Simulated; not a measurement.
# O4S4, r2SCAN: a self-consistent calculation at fixed positions

Program: an electronic-structure code (development build), plane waves with its own PAW datasets. The cell is a known structure type with other elements put in, at an estimated volume. It was generated, and needn't be a real material.

## Input

Lengths are in Å, energies in eV and positions fractional. Keys for the starting density, mixing and convergence are left out.

```yaml
crystal:
  lattice:
    - [1.608886, 2.786671, 0.0]
    - [-1.608886, 2.786671, 0.0]
    - [0.0, 0.0, 13.912264]
  atoms:
    - { symbol: O, position: [0.33333, 0.33334, 0.17] }
    - { symbol: O, position: [0.66666, 0.66667, 0.67] }
    - { symbol: O, position: [0.33333, 0.33334, 0.33] }
    - { symbol: O, position: [0.66667, 0.66667, 0.83] }
    - { symbol: S, position: [0.33333, 0.33334, 0.6] }
    - { symbol: S, position: [0.66666, 0.66667, 0.1] }
    - { symbol: S, position: [0.33333, 0.33334, 0.9] }
    - { symbol: S, position: [0.66667, 0.66667, 0.4] }
kpoints:
  mp_grid: { grid: [6, 6, 2], shift: [0.0, 0.0, 0.5] }
magnetization:
  spin_polarized: false
scf:
  occupations: { method: fermi_dirac }
  lower_state_search: "off"
hamiltonian:
  pseudopotentials: { kind: paw }
  xc: r2scan
basis:
  ecutwfc: 500
```

## Result

- Free energy: -5876.6996 eV per cell, -734.5874 eV per atom (its zero depends on the PAW datasets)
- Energy extrapolated to zero smearing: -5876.5886 eV per cell
- Valence electrons: 48
- k-points at the start of the run: 7
- Spin: not polarised

Electrons near each atom are the smooth valence density's integral over a sphere (radii in Å: O 0.95, S 1.32). The spheres may overlap, only waves up to 11 Å⁻¹ are summed, and the values aren't ionic charges.

| Atom | Electrons |
|---|---|
| O 1 | 5.37 |
| O 2 | 5.37 |
| O 3 | 5.37 |
| O 4 | 5.37 |
| S 5 | 4.92 |
| S 6 | 4.92 |
| S 7 | 4.92 |
| S 8 | 4.92 |

Long-wave Fourier components of the smooth valence density, as its integral over the cell times exp(-iG·r), in electrons:

| h k l | d, Å | Re | Im |
|---|---|---|---|
| 0 0 2 | 6.956 | -5.94 | 0.00 |
| 0 0 4 | 3.478 | -17.4 | 0.00 |
| 1 1 0 | 2.787 | -12.5 | 0.00 |
| 0 1 0 | 2.787 | -12.5 | 0.00 |
| 1 0 0 | 2.787 | -12.5 | 0.00 |
| 1 1 1 | 2.732 | 8.12 | 0.00 |
| 1 1 -1 | 2.732 | -8.12 | 0.00 |
| 0 1 1 | 2.732 | -8.12 | 0.00 |
| 0 1 -1 | 2.732 | 8.12 | 0.00 |
| 1 0 1 | 2.732 | -8.12 | 0.00 |
| 1 0 -1 | 2.732 | 8.12 | 0.00 |
| 1 1 2 | 2.587 | 3.03 | 0.00 |
| 1 1 -2 | 2.587 | 3.03 | 0.00 |
| 0 1 2 | 2.587 | 3.03 | 0.00 |

This state isn't known to be the ground state.
